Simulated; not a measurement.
# W2Zn2O8, a composed functional: a self-consistent calculation at fixed positions

Program: an electronic-structure code (development build), plane waves with its own PAW datasets. The cell is a known structure type with other elements put in, at an estimated volume. It was generated, and needn't be a real material.

## Input

Lengths are in Å, energies in eV and positions fractional. Keys for the starting density, mixing and convergence are left out.

```yaml
crystal:
  lattice:
    - [4.854357, 0.0, 0.0]
    - [-0.125821, 4.902968, 0.0]
    - [0.0, 0.0, 5.666636]
  atoms:
    - { symbol: W, position: [0.0, 0.25, 0.1784] }
    - { symbol: W, position: [0.0, 0.75, 0.8216] }
    - { symbol: Zn, position: [0.5, 0.75, 0.302] }
    - { symbol: Zn, position: [0.5, 0.25, 0.698] }
    - { symbol: O, position: [0.189, 0.454, 0.901] }
    - { symbol: O, position: [0.811, 0.046, 0.901] }
    - { symbol: O, position: [0.811, 0.546, 0.099] }
    - { symbol: O, position: [0.189, 0.954, 0.099] }
    - { symbol: O, position: [0.25, 0.393, 0.36] }
    - { symbol: O, position: [0.75, 0.107, 0.36] }
    - { symbol: O, position: [0.75, 0.607, 0.64] }
    - { symbol: O, position: [0.25, 0.893, 0.64] }
kpoints:
  mp_grid: { grid: [4, 4, 3], shift: [0.5, 0.5, 0.0] }
magnetization:
  spin_polarized: false
scf:
  occupations: { method: fermi_dirac }
  lower_state_search: "off"
hamiltonian:
  pseudopotentials: { kind: paw }
  xc: { exchange: { b88: 0.67, pbe: 0.33 }, correlation: pbe }
basis:
  ecutwfc: 420
```

## Result

- Free energy: -32016.3783 eV per cell, -2668.0315 eV per atom (its zero depends on the PAW datasets)
- Energy extrapolated to zero smearing: -32016.3783 eV per cell
- Valence electrons: 100
- k-points at the start of the run: 16
- Spin: not polarised

Electrons near each atom are the smooth valence density's integral over a sphere (radii in Å: W 1.40, Zn 1.40, O 0.95). The spheres may overlap, only waves up to 11 Å⁻¹ are summed, and the values aren't ionic charges.

| Atom | Electrons |
|---|---|
| W 1 | 14.67 |
| W 2 | 14.67 |
| Zn 3 | 11.07 |
| Zn 4 | 11.07 |
| O 5 | 5.90 |
| O 6 | 5.90 |
| O 7 | 5.90 |
| O 8 | 5.90 |
| O 9 | 5.84 |
| O 10 | 5.84 |
| O 11 | 5.84 |
| O 12 | 5.84 |

Long-wave Fourier components of the smooth valence density, as its integral over the cell times exp(-iG·r), in electrons:

| h k l | d, Å | Re | Im |
|---|---|---|---|
| 0 0 1 | 5.667 | 6.86 | 0.00 |
| 1 0 0 | 4.853 | 8.66 | 0.00 |
| 0 1 1 | 3.708 | -4.51 | 0.00 |
| 0 1 -1 | 3.708 | 4.51 | 0.00 |
| 1 0 1 | 3.686 | 19.4 | 0.00 |
| 1 0 -1 | 3.686 | 19.4 | 0.00 |
| 1 -1 1 | 2.974 | 28.8 | 0.00 |
| 1 -1 -1 | 2.974 | -28.8 | 0.00 |
| 1 1 1 | 2.919 | -25.5 | 0.00 |
| 1 1 -1 | 2.919 | 25.5 | 0.00 |
| 0 0 2 | 2.833 | -19.1 | 0.00 |
| 0 1 2 | 2.453 | -4.31 | 0.00 |
| 0 1 -2 | 2.453 | 4.31 | 0.00 |
| 0 2 0 | 2.451 | -9.66 | 0.00 |

This state isn't known to be the ground state.
